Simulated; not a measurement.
# Si4Pr2, r2SCAN: a self-consistent calculation at fixed positions

Program: an electronic-structure code (development build), plane waves with its own PAW datasets. The cell is a crystal's, with a point defect. It was generated, and needn't be a real material.

## Input

Lengths are in Å, energies in eV and positions fractional. Keys for the starting density, mixing and convergence are left out.

```yaml
crystal:
  lattice:
    - [0.012283, 4.407462, -0.02254]
    - [4.065434, 0.012283, -0.056106]
    - [2.131309, 2.247013, -7.309817]
  atoms:
    - { symbol: Si, position: [0.429552, 0.404326, 0.167736] }
    - { symbol: Si, position: [0.169969, 0.677367, 0.671061] }
    - { symbol: Si, position: [0.359083, 0.831085, 0.330258] }
    - { symbol: Pr, position: [0.583674, 0.577524, 0.831942] }
    - { symbol: Si, position: [0.012188, 0.966083, 0.010694] }
    - { symbol: Pr, position: [0.744425, 0.25199, 0.510381] }
kpoints:
  mp_grid: { grid: [4, 5, 3], shift: [0.0, 0.0, 0.5] }
magnetization:
  spin_polarized: false
scf:
  occupations: { method: fermi_dirac }
  lower_state_search: standard
hamiltonian:
  pseudopotentials: { kind: paw }
  xc: r2scan
basis:
  ecutwfc: 500
```

## Result

- Free energy: -16449.2115 eV per cell, -2741.5352 eV per atom (its zero depends on the PAW datasets)
- Energy extrapolated to zero smearing: -16448.9576 eV per cell
- Valence electrons: 42
- k-points at the start of the run: 31
- Spin: not polarised

Electrons near each atom are the smooth valence density's integral over a sphere (radii in Å: Si 1.40, Pr 1.40). The spheres may overlap, only waves up to 11 Å⁻¹ are summed, and the values aren't ionic charges.

| Atom | Electrons |
|---|---|
| Si 1 | 3.55 |
| Si 2 | 3.66 |
| Si 3 | 3.41 |
| Pr 4 | 10.94 |
| Si 5 | 2.82 |
| Pr 6 | 10.47 |

Long-wave Fourier components of the smooth valence density, as its integral over the cell times exp(-iG·r), in electrons:

| h k l | d, Å | Re | Im |
|---|---|---|---|
| 0 0 1 | 7.268 | -3.79 | 7.39 |
| 1 0 1 | 4.229 | -6.63 | -7.58 |
| 1 0 0 | 4.206 | -7.55 | 7.61 |
| 0 1 1 | 3.941 | -6.01 | 1.25 |
| 0 1 0 | 3.888 | -6.60 | -1.21 |
| 0 0 2 | 3.634 | 2.32 | 3.41 |
| 1 0 2 | 3.277 | 2.00 | 1.02 |
| 1 0 -1 | 3.244 | 1.75 | -1.60 |
| 0 1 2 | 3.155 | 0.56 | -10.7 |
| 0 1 -1 | 3.074 | 0.70 | 10.6 |
| 1 1 1 | 2.996 | 0.02 | 0.78 |
| 1 -1 0 | 2.979 | -0.03 | -0.79 |
| 1 1 2 | 2.796 | 9.25 | 3.01 |
| 1 -1 -1 | 2.769 | 8.99 | -3.33 |

This state isn't known to be the ground state.
